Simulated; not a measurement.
# Ag8Ho4, PBE +U: a self-consistent calculation at fixed positions

Program: an electronic-structure code (development build), plane waves with its own PAW datasets. The cell is a known structure type with other elements put in, at an estimated volume. It was generated, and needn't be a real material.

## Input

Lengths are in Å, energies in eV and positions fractional. Keys for the starting density, mixing and convergence are left out.

```yaml
crystal:
  lattice:
    - [-2.29515408, 3.6158448, 3.94227553]
    - [4.59030717, 0.0, 0.0]
    - [4.59030817, 7.23168961, -7.88455106]
  atoms:
    - { symbol: Ag, position: [0.89, 0.33, 0.115] }
    - { symbol: Ag, position: [0.89, 0.33, 0.615] }
    - { symbol: Ag, position: [0.27, 0.33, 0.305] }
    - { symbol: Ag, position: [0.27, 0.33, 0.805] }
    - { symbol: Ag, position: [0.11, 0.67, 0.385] }
    - { symbol: Ag, position: [0.11, 0.67, 0.885] }
    - { symbol: Ag, position: [0.73, 0.67, 0.195] }
    - { symbol: Ag, position: [0.73, 0.67, 0.695] }
    - { symbol: Ho, position: [0.29, 0.04, 0.105], spin: 4.0 }
    - { symbol: Ho, position: [0.29, 0.04, 0.605], spin: 4.0 }
    - { symbol: Ho, position: [0.71, 0.96, 0.395], spin: 4.0 }
    - { symbol: Ho, position: [0.71, 0.96, 0.895], spin: 4.0 }
kpoints:
  mp_grid: { grid: [4, 5, 2], shift: [0.0, 0.0, 0.5] }
magnetization:
  spin_polarized: true
scf:
  occupations: { method: fermi_dirac }
hamiltonian:
  pseudopotentials: { kind: paw }
  xc: pbe
  hubbard:
    projectors: all-electron-ortho-atomic
    sites: [{ species: Ho, l: f, u_eff: 3.49 }]
basis:
  ecutwfc: 420
```

## Result

- Free energy: -106002.9837 eV per cell, -8833.5820 eV per atom (its zero depends on the PAW datasets)
- Energy extrapolated to zero smearing: -106002.7679 eV per cell
- Valence electrons: 236
- k-points at the start of the run: 20
- Spin: collinear

Electrons near each atom are the smooth valence density's integral over a sphere (radii in Å: Ag 1.40, Ho 1.40). The spheres may overlap, only waves up to 11 Å⁻¹ are summed, and the values aren't ionic charges. The spin moments are the program's own, from other spheres that don't overlap.

| Atom | Electrons | Spin moment, μB |
|---|---|---|
| Ag 1 | 18.23 | 0.00 |
| Ag 2 | 18.23 | 0.00 |
| Ag 3 | 18.23 | 0.00 |
| Ag 4 | 18.23 | 0.00 |
| Ag 5 | 18.23 | 0.00 |
| Ag 6 | 18.23 | 0.00 |
| Ag 7 | 18.23 | 0.00 |
| Ag 8 | 18.23 | 0.00 |
| Ho 9 | 18.83 | 3.47 |
| Ho 10 | 18.83 | 3.47 |
| Ho 11 | 18.83 | 3.47 |
| Ho 12 | 18.83 | 3.47 |

Long-wave Fourier components of the smooth valence density, as the integral over the cell of the density times exp(-iG·r), in electrons:

| h k l | d, Å | Re | Im |
|---|---|---|---|
| 0 0 2 | 5.330 | -25.0 | 0.00 |
| 1 0 0 | 5.330 | 25.0 | 0.00 |
| 0 1 0 | 3.967 | 3.98 | 0.00 |
| 1 -1 -2 | 3.967 | 3.97 | 0.00 |
| 1 0 -2 | 3.942 | -8.23 | 0.00 |
| 1 0 2 | 3.616 | 22.5 | 0.00 |
| 0 1 -2 | 2.764 | 53.9 | 0.00 |
| 1 -1 -4 | 2.764 | 53.9 | 0.00 |
| 1 1 0 | 2.764 | -53.9 | 0.00 |
| 2 -1 -2 | 2.764 | -53.9 | 0.00 |
| 1 -1 2 | 2.672 | -80.6 | 0.00 |
| 0 1 4 | 2.672 | -80.5 | 0.00 |
| 1 1 2 | 2.672 | -80.5 | 0.00 |
| 2 -1 0 | 2.672 | -80.6 | 0.00 |

This state isn't known to be the ground state. An open f shell has many self-consistent states, and a run often ends in a higher one.
